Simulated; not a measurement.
# Mn, a composed functional: a self-consistent calculation at fixed positions

Program: an electronic-structure code (development build), plane waves with its own PAW datasets. The system is an isolated atom, molecule or cluster in a periodic box.

## Input

Lengths are in Å, energies in eV and positions fractional. Keys for the starting density, mixing and convergence are left out.

```yaml
crystal:
  lattice:
    - [7.125854, 0.0, 0.0]
    - [0.0, 7.131535, 0.0]
    - [0.0, 0.0, 7.473094]
  atoms:
    - { symbol: Mn, position: [0.5, 0.5, 0.5], spin: 5.0 }
kpoints:
  mp_grid: { grid: [1, 1, 1], shift: [0.0, 0.0, 0.0] }
magnetization:
  spin_polarized: true
scf:
  occupations: { method: gaussian, width: 0.0275 }
hamiltonian:
  pseudopotentials: { kind: paw }
  xc: { exchange: { slater: 0.74, rpbe: 0.26 }, correlation: pbe }
basis:
  ecutwfc: 420
```

## Result

- Free energy: -3832.4105 eV per cell, -3832.4105 eV per atom (its zero depends on the PAW datasets)
- Energy extrapolated to zero smearing: -3832.4105 eV per cell
- Valence electrons: 15
- k-points at the start of the run: 1
- Spin: collinear
- Total spin moment of the cell: about 5.0 μB

Electrons near each atom are the smooth valence density's integral over a sphere (radii in Å: Mn 1.40). The spheres may overlap, only waves up to 11 Å⁻¹ are summed, and the values aren't ionic charges. The spin moments are the program's own, from other spheres that don't overlap.

| Atom | Electrons | Spin moment, μB |
|---|---|---|
| Mn 1 | 13.50 | 5.03 |

Long-wave Fourier components of the smooth valence density, as its integral over the cell times exp(-iG·r), in electrons:

| h k l | d, Å | Re | Im |
|---|---|---|---|
| 0 0 1 | 7.473 | -13.8 | 0.00 |
| 0 1 0 | 7.131 | -13.7 | 0.00 |
| 1 0 0 | 7.126 | -13.7 | 0.00 |
| 0 1 1 | 5.159 | 12.8 | 0.00 |
| 0 1 -1 | 5.159 | 12.8 | 0.00 |
| 1 0 1 | 5.157 | 12.8 | 0.00 |
| 1 0 -1 | 5.157 | 12.8 | 0.00 |
| 1 1 0 | 5.041 | 12.7 | 0.00 |
| 1 -1 0 | 5.041 | 12.7 | 0.00 |
| 1 1 1 | 4.179 | -11.9 | 0.00 |
| 1 1 -1 | 4.179 | -11.9 | 0.00 |
| 1 -1 1 | 4.179 | -11.9 | 0.00 |
| 1 -1 -1 | 4.179 | -11.9 | 0.00 |
| 0 0 2 | 3.736 | 11.4 | 0.00 |

This state isn't known to be the ground state.
